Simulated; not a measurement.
# PbNiF6, r2SCAN: a self-consistent calculation at fixed positions

Program: an electronic-structure code (development build), plane waves with its own PAW datasets. The cell is strained, with displaced atoms. It was generated, and needn't be a real material.

## Input

Lengths are in Å, energies in eV and positions fractional. Keys for the starting density, mixing and convergence are left out.

```yaml
crystal:
  lattice:
    - [2.535409, 4.34216, -0.045127]
    - [-2.619689, 4.390818, -0.051991]
    - [0.034241, -2.961213, 4.574637]
  atoms:
    - { symbol: Pb, position: [0.52888, 0.418579, 0.491618] }
    - { symbol: Ni, position: [0.008605, 0.970353, 0.97136] }
    - { symbol: F, position: [0.25162, 0.638888, 0.79998] }
    - { symbol: F, position: [0.897574, 0.243825, 0.718946] }
    - { symbol: F, position: [0.57561, 0.913638, 0.736768] }
    - { symbol: F, position: [0.757434, 0.374112, 0.230022] }
    - { symbol: F, position: [0.056453, 0.796738, 0.246058] }
    - { symbol: F, position: [0.366073, 0.099922, 0.226879] }
kpoints:
  mp_grid: { grid: [4, 4, 4], shift: [0.0, 0.0, 0.5] }
magnetization:
  spin_polarized: false
scf:
  occupations: { method: fermi_dirac, width: 0.0916 }
  lower_state_search: "off"
hamiltonian:
  pseudopotentials: { kind: paw }
  xc: r2scan
basis:
  ecutwfc: 500
```

## Result

- Free energy: -22619.6894 eV per cell, -2827.4612 eV per atom (its zero depends on the PAW datasets)
- Energy extrapolated to zero smearing: -22619.6242 eV per cell
- Valence electrons: 74
- k-points at the start of the run: 32
- Spin: not polarised

Electrons near each atom are the smooth valence density's integral over a sphere (radii in Å: Pb 1.40, Ni 1.38, F 0.96). The spheres may overlap, only waves up to 11 Å⁻¹ are summed, and the values aren't ionic charges.

| Atom | Electrons |
|---|---|
| Pb 1 | 12.84 |
| Ni 2 | 18.42 |
| F 3 | 6.82 |
| F 4 | 6.90 |
| F 5 | 6.68 |
| F 6 | 6.73 |
| F 7 | 6.67 |
| F 8 | 6.87 |

Long-wave Fourier components of the smooth valence density, as its integral over the cell times exp(-iG·r), in electrons:

| h k l | d, Å | Re | Im |
|---|---|---|---|
| 0 0 1 | 4.541 | 7.27 | 1.84 |
| 0 1 0 | 4.236 | 10.5 | -2.10 |
| 1 1 -1 | 4.184 | 6.34 | -1.93 |
| 1 0 0 | 4.178 | 7.07 | 0.68 |
| 0 1 -1 | 3.764 | 24.6 | 6.05 |
| 1 0 -1 | 3.713 | 22.9 | -5.40 |
| 1 1 0 | 3.639 | 26.7 | 2.57 |
| 1 1 -2 | 2.715 | 20.7 | -1.75 |
| 0 1 1 | 2.693 | 13.2 | 8.78 |
| 1 0 1 | 2.682 | 17.4 | -3.79 |
| 1 -1 0 | 2.577 | 3.20 | -8.66 |
| 1 2 -1 | 2.555 | 3.54 | 7.75 |
| 2 1 -1 | 2.514 | 2.21 | -2.18 |
| 0 1 -2 | 2.341 | 7.76 | -1.01 |

This state isn't known to be the ground state.
